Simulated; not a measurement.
# H4Pt2N2, r2SCAN with spin-orbit coupling: a self-consistent calculation at fixed positions

Program: an electronic-structure code (development build), plane waves with its own PAW datasets. The cell is a known structure type with other elements put in, at an estimated volume. It was generated, and needn't be a real material.

## Input

Lengths are in Å, energies in eV and positions fractional. Keys for the starting density, mixing and convergence are left out.

```yaml
crystal:
  lattice:
    - [3.880369, 0.0, 0.0]
    - [0.0, 3.303306, 0.0]
    - [-0.532108, 0.0, 5.238533]
  atoms:
    - { symbol: H, position: [0.29, 0.04, 0.88] }
    - { symbol: H, position: [0.71, 0.54, 0.12] }
    - { symbol: H, position: [0.71, 0.96, 0.12] }
    - { symbol: H, position: [0.29, 0.46, 0.88] }
    - { symbol: Pt, position: [0.228, 0.25, 0.295] }
    - { symbol: Pt, position: [0.772, 0.75, 0.705] }
    - { symbol: "N", position: [0.289, 0.25, 0.778] }
    - { symbol: "N", position: [0.711, 0.75, 0.222] }
kpoints:
  mp_grid: { grid: [5, 5, 4], shift: [0.5, 0.5, 0.5] }
magnetization:
  noncollinear: true
  spin_orbit: true
scf:
  occupations: { method: fermi_dirac }
hamiltonian:
  pseudopotentials: { kind: paw_fr }
  xc: r2scan
basis:
  ecutwfc: 500
```

## Result

- Free energy: -25847.6496 eV per cell, -3230.9562 eV per atom (its zero depends on the PAW datasets)
- Energy extrapolated to zero smearing: -25847.5972 eV per cell
- Valence electrons: 50
- k-points at the start of the run: 30
- Spin: spinor wavefunctions, with every site's spin moment under 0.01 μB

Electrons near each atom are the smooth valence density's integral over a sphere (radii in Å: H 0.66, Pt 1.40, N 1.02). The spheres may overlap, only waves up to 11 Å⁻¹ are summed, and the values aren't ionic charges.

| Atom | Electrons |
|---|---|
| H 1 | 1.30 |
| H 2 | 1.30 |
| H 3 | 1.30 |
| H 4 | 1.30 |
| Pt 5 | 16.66 |
| Pt 6 | 16.66 |
| N 7 | 5.44 |
| N 8 | 5.44 |

Long-wave Fourier components of the smooth valence density, as its integral over the cell times exp(-iG·r), in electrons:

| h k l | d, Å | Re | Im |
|---|---|---|---|
| 0 0 1 | 5.239 | -4.53 | 0.00 |
| 1 0 0 | 3.861 | 1.03 | 0.00 |
| 1 0 -1 | 3.270 | 12.1 | 0.00 |
| 1 0 1 | 2.968 | -14.0 | 0.00 |
| 0 1 1 | 2.794 | -12.7 | 0.00 |
| 0 1 -1 | 2.794 | 12.7 | 0.00 |
| 0 0 2 | 2.619 | -21.6 | 0.00 |
| 1 1 0 | 2.510 | -24.1 | 0.00 |
| 1 -1 0 | 2.510 | 24.1 | 0.00 |
| 1 1 -1 | 2.324 | 6.70 | 0.00 |
| 1 -1 -1 | 2.324 | -6.70 | 0.00 |
| 1 0 -2 | 2.277 | -12.6 | 0.00 |
| 1 1 1 | 2.208 | -0.35 | 0.00 |
| 1 -1 1 | 2.208 | 0.35 | 0.00 |

This state isn't known to be the ground state.
